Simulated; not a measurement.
# Eu4Cu8, PBE +U: a self-consistent calculation at fixed positions

Program: an electronic-structure code (development build), plane waves with its own PAW datasets. The cell is a known structure type with other elements put in, at an estimated volume. It was generated, and needn't be a real material.

## Input

Lengths are in Å, energies in eV and positions fractional. Keys for the starting density, mixing and convergence are left out.

```yaml
crystal:
  lattice:
    - [3.80802055, 3.80802055, 7.61604111]
    - [7.61604111, 3.80802055, 3.80802055]
    - [3.80802055, 7.61604111, 3.80802055]
  atoms:
    - { symbol: Eu, position: [0.0, 0.0, 0.0], spin: 7.0 }
    - { symbol: Eu, position: [0.5, 0.5, 0.5], spin: 7.0 }
    - { symbol: Eu, position: [0.125, 0.125, 0.125], spin: 7.0 }
    - { symbol: Eu, position: [0.625, 0.625, 0.625], spin: 7.0 }
    - { symbol: Cu, position: [0.3125, 0.3125, 0.3125], spin: 1.0 }
    - { symbol: Cu, position: [0.8125, 0.8125, 0.8125], spin: 1.0 }
    - { symbol: Cu, position: [0.0625, 0.5625, 0.0625], spin: 1.0 }
    - { symbol: Cu, position: [0.5625, 0.0625, 0.5625], spin: 1.0 }
    - { symbol: Cu, position: [0.0625, 0.5625, 0.5625], spin: 1.0 }
    - { symbol: Cu, position: [0.5625, 0.0625, 0.0625], spin: 1.0 }
    - { symbol: Cu, position: [0.0625, 0.0625, 0.5625], spin: 1.0 }
    - { symbol: Cu, position: [0.5625, 0.5625, 0.0625], spin: 1.0 }
kpoints:
  mp_grid: { grid: [4, 4, 4], shift: [0.5, 0.5, 0.5] }
magnetization:
  spin_polarized: true
scf:
  occupations: { method: fermi_dirac }
hamiltonian:
  pseudopotentials: { kind: paw }
  xc: pbe
  hubbard:
    projectors: all-electron-ortho-atomic
    sites: [{ species: Cu, l: d, u: 4.53, j: 0.65 }]
basis:
  ecutwfc: 420
```

## Result

- Free energy: -88065.2335 eV per cell, -7338.7695 eV per atom (its zero depends on the PAW datasets)
- Energy extrapolated to zero smearing: -88065.0624 eV per cell
- Valence electrons: 220
- k-points at the start of the run: 10
- Spin: collinear

Electrons near each atom are the smooth valence density's integral over a sphere (radii in Å: Eu 1.40, Cu 1.40). The spheres may overlap, only waves up to 11 Å⁻¹ are summed, and the values aren't ionic charges. The spin moments are the program's own, from other spheres that don't overlap.

| Atom | Electrons | Spin moment, μB |
|---|---|---|
| Eu 1 | 14.98 | 6.78 |
| Eu 2 | 14.98 | 6.78 |
| Eu 3 | 14.98 | 6.78 |
| Eu 4 | 14.98 | 6.78 |
| Cu 5 | 18.54 | 0.02 |
| Cu 6 | 18.54 | 0.02 |
| Cu 7 | 18.54 | 0.02 |
| Cu 8 | 18.54 | 0.02 |
| Cu 9 | 18.54 | 0.02 |
| Cu 10 | 18.54 | 0.02 |
| Cu 11 | 18.54 | 0.02 |
| Cu 12 | 18.54 | 0.02 |

Long-wave Fourier components of the smooth valence density, as the integral over the cell of the density times exp(-iG·r), in electrons:

| h k l | d, Å | Re | Im |
|---|---|---|---|
| 0 1 1 | 4.397 | -22.0 | 22.0 |
| 1 0 1 | 4.397 | -22.0 | 22.0 |
| 1 1 0 | 4.397 | -22.0 | 22.0 |
| 2 2 2 | 4.397 | -22.0 | -22.0 |
| 1 0 -1 | 2.693 | 35.0 | 0.00 |
| 1 -1 0 | 2.693 | 35.0 | 0.00 |
| 0 1 -1 | 2.693 | 35.0 | 0.00 |
| 3 2 3 | 2.693 | 35.0 | 0.00 |
| 3 3 2 | 2.693 | 35.0 | 0.00 |
| 2 3 3 | 2.693 | 35.0 | 0.00 |
| 2 0 0 | 2.296 | 50.2 | -50.2 |
| 0 0 2 | 2.296 | 50.2 | -50.2 |
| 0 2 0 | 2.296 | 50.2 | -50.2 |
| 3 1 2 | 2.296 | 50.2 | 50.2 |

This state isn't known to be the ground state.
